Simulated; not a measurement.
# Sb8Te16Sn4, a composed functional: a self-consistent calculation at fixed positions

Program: an electronic-structure code (development build), plane waves with its own PAW datasets. The cell is a crystal's, with a point defect. It was generated, and needn't be a real material.

## Input

Lengths are in Å, energies in eV and positions fractional. Keys for the starting density, mixing and convergence are left out.

```yaml
crystal:
  lattice:
    - [6.410944, 3.850907, 0.080049]
    - [-4.212132, 7.594719, 0.136732]
    - [-2.102683, 1.522332, 13.427983]
  atoms:
    - { symbol: Sb, position: [0.218774, 0.167844, 0.29734] }
    - { symbol: Sb, position: [0.181547, 0.671493, 0.292296] }
    - { symbol: Sb, position: [0.718314, 0.427997, 0.298829] }
    - { symbol: Te, position: [0.712907, 0.935085, 0.291715] }
    - { symbol: Sb, position: [0.252547, 0.064472, 0.712082] }
    - { symbol: Sb, position: [0.288693, 0.559686, 0.715071] }
    - { symbol: Sb, position: [0.782026, 0.317806, 0.699456] }
    - { symbol: Sb, position: [0.783786, 0.833595, 0.696506] }
    - { symbol: Te, position: [0.058983, 0.38906, 0.439362] }
    - { symbol: Te, position: [0.087238, 0.891128, 0.433514] }
    - { symbol: Te, position: [0.611625, 0.13447, 0.444564] }
    - { symbol: Te, position: [0.580451, 0.639463, 0.435858] }
    - { symbol: Te, position: [0.435095, 0.373817, 0.563915] }
    - { symbol: Te, position: [0.428525, 0.869132, 0.56574] }
    - { symbol: Te, position: [0.929879, 0.087393, 0.559208] }
    - { symbol: Te, position: [0.953713, 0.602895, 0.552108] }
    - { symbol: Sn, position: [0.001667, 0.991159, 0.004935] }
    - { symbol: Sn, position: [0.993774, 0.50426, 0.003817] }
    - { symbol: Sn, position: [0.511386, 0.271022, 0.990402] }
    - { symbol: Sn, position: [0.498549, 0.747446, 0.00218] }
    - { symbol: Te, position: [0.132687, 0.296738, 0.847527] }
    - { symbol: Te, position: [0.134373, 0.809011, 0.858285] }
    - { symbol: Te, position: [0.634267, 0.02703, 0.852289] }
    - { symbol: Te, position: [0.624875, 0.521604, 0.850154] }
    - { symbol: Te, position: [0.361542, 0.460903, 0.154849] }
    - { symbol: Te, position: [0.348039, 0.968245, 0.144122] }
    - { symbol: Te, position: [0.853024, 0.234377, 0.149135] }
    - { symbol: Sb, position: [0.851302, 0.713509, 0.13916] }
kpoints:
  mp_grid: { grid: [3, 2, 2], shift: [0.5, 0.5, 0.5] }
magnetization:
  spin_polarized: false
scf:
  occupations: { method: fermi_dirac }
  lower_state_search: "off"
hamiltonian:
  pseudopotentials: { kind: paw }
  xc:
    exchange: { pbe: { weight: 1.0, kappa: 0.966, mu: 0.1446 } }
    correlation: pbesol
basis:
  ecutwfc: 420
```

## Result

- Free energy: -186076.7138 eV per cell, -6645.5969 eV per atom (its zero depends on the PAW datasets)
- Energy extrapolated to zero smearing: -186076.5257 eV per cell
- Valence electrons: 432
- k-points at the start of the run: 6
- Spin: not polarised

Electrons near each atom are the smooth valence density's integral over a sphere (radii in Å: Sb 1.40, Te 1.40, Sn 1.40). The spheres may overlap, only waves up to 11 Å⁻¹ are summed, and the values aren't ionic charges.

| Atom | Electrons |
|---|---|
| Sb 1 | 12.91 |
| Sb 2 | 12.90 |
| Sb 3 | 12.94 |
| Te 4 | 13.94 |
| Sb 5 | 12.93 |
| Sb 6 | 12.92 |
| Sb 7 | 12.88 |
| Sb 8 | 12.93 |
| Te 9 | 14.11 |
| Te 10 | 14.10 |
| Te 11 | 14.08 |
| Te 12 | 14.02 |
| Te 13 | 14.05 |
| Te 14 | 14.05 |
| Te 15 | 14.15 |
| Te 16 | 14.09 |
| Sn 17 | 12.09 |
| Sn 18 | 12.07 |
| Sn 19 | 12.08 |
| Sn 20 | 12.06 |
| Te 21 | 14.05 |
| Te 22 | 14.07 |
| Te 23 | 14.01 |
| Te 24 | 14.09 |
| Te 25 | 14.03 |
| Te 26 | 14.02 |
| Te 27 | 14.04 |
| Sb 28 | 13.04 |

Long-wave Fourier components of the smooth valence density, as its integral over the cell times exp(-iG·r), in electrons:

| h k l | d, Å | Re | Im |
|---|---|---|---|
| 0 0 1 | 13.400 | -19.3 | -0.56 |
| 0 1 0 | 8.522 | 0.99 | -0.97 |
| 0 1 1 | 7.903 | -0.71 | 2.75 |
| 1 0 0 | 7.455 | 5.60 | 3.64 |
| 1 0 -1 | 6.723 | -8.52 | -0.53 |
| 0 0 2 | 6.700 | 8.96 | 2.26 |
| 0 1 -1 | 6.642 | -4.21 | -1.45 |
| 1 0 1 | 6.325 | -0.53 | -7.33 |
| 0 1 2 | 5.833 | -0.41 | 5.55 |
| 1 1 0 | 5.748 | 9.55 | 0.60 |
| 1 -1 0 | 5.483 | -0.86 | -1.39 |
| 1 1 1 | 5.428 | -1.22 | 2.16 |
| 1 -1 -1 | 5.418 | 7.10 | -10.9 |
| 1 0 -2 | 5.171 | 2.08 | 4.99 |

This state isn't known to be the ground state.
